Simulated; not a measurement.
# In2O6B2, a composed functional: a self-consistent calculation at fixed positions

Program: an electronic-structure code (development build), plane waves with its own PAW datasets. The cell is a slab in vacuum. It was generated, and needn't be a real material.

## Input

Lengths are in Å, energies in eV and positions fractional. Keys for the starting density, mixing and convergence are left out.

```yaml
crystal:
  lattice:
    - [4.68542, 0.0, 0.0]
    - [-2.282719, -5.222669, 0.0]
    - [0.0, 0.0, 14.861092]
  atoms:
    - { symbol: In, position: [0.271538, 0.898543, 0.172338] }
    - { symbol: In, position: [0.563835, 0.499333, 0.035715] }
    - { symbol: O, position: [0.49859, 0.653638, 0.162743] }
    - { symbol: O, position: [0.907508, 0.597514, 0.236758] }
    - { symbol: O, position: [0.041459, 0.727713, 0.044586] }
    - { symbol: O, position: [0.027967, 0.144941, 0.183036] }
    - { symbol: O, position: [0.630684, 0.192038, 0.103469] }
    - { symbol: O, position: [0.10273, 0.242525, 0.034535] }
    - { symbol: B, position: [0.600489, 0.578863, 0.234283] }
    - { symbol: B, position: [0.91407, 0.186255, 0.106938] }
kpoints:
  mp_grid: { grid: [4, 4, 1], shift: [0.5, 0.0, 0.0] }
magnetization:
  spin_polarized: false
scf:
  occupations: { method: cold, width: 0.0122 }
  lower_state_search: "off"
hamiltonian:
  pseudopotentials: { kind: paw }
  xc: { exchange: r2scan, correlation: pbe }
basis:
  ecutwfc: 500
```

## Result

- Free energy: -14945.9952 eV per cell, -1494.5995 eV per atom (its zero depends on the PAW datasets)
- Energy extrapolated to zero smearing: -14945.9952 eV per cell
- Valence electrons: 68
- k-points at the start of the run: 8
- Spin: not polarised

Electrons near each atom are the smooth valence density's integral over a sphere (radii in Å: In 1.40, O 0.95, B 1.15). The spheres may overlap, only waves up to 11 Å⁻¹ are summed, and the values aren't ionic charges.

| Atom | Electrons |
|---|---|
| In 1 | 11.56 |
| In 2 | 11.45 |
| O 3 | 5.98 |
| O 4 | 5.79 |
| O 5 | 5.57 |
| O 6 | 5.94 |
| O 7 | 5.98 |
| O 8 | 5.91 |
| B 9 | 4.31 |
| B 10 | 5.91 |

Long-wave Fourier components of the smooth valence density, as the integral over the cell of the density times exp(-iG·r), in electrons:

| h k l | d, Å | Re | Im |
|---|---|---|---|
| 0 0 1 | 14.861 | 43.1 | -41.5 |
| 0 0 2 | 7.431 | 1.73 | -39.1 |
| 0 1 0 | 5.223 | -5.68 | 3.08 |
| 0 0 3 | 4.954 | -9.59 | -11.2 |
| 0 1 1 | 4.927 | 0.18 | -2.63 |
| 0 1 -1 | 4.927 | -10.1 | -1.41 |
| 1 0 0 | 4.293 | 1.09 | -2.52 |
| 0 1 2 | 4.273 | -7.27 | -11.3 |
| 0 1 -2 | 4.273 | -7.62 | -5.08 |
| 1 -1 0 | 4.257 | 4.86 | -8.73 |
| 1 0 1 | 4.125 | -4.03 | -3.33 |
| 1 0 -1 | 4.125 | 0.72 | 0.02 |
| 1 -1 1 | 4.092 | 0.17 | -3.46 |
| 1 -1 -1 | 4.092 | 11.0 | -5.26 |

This state isn't known to be the ground state.
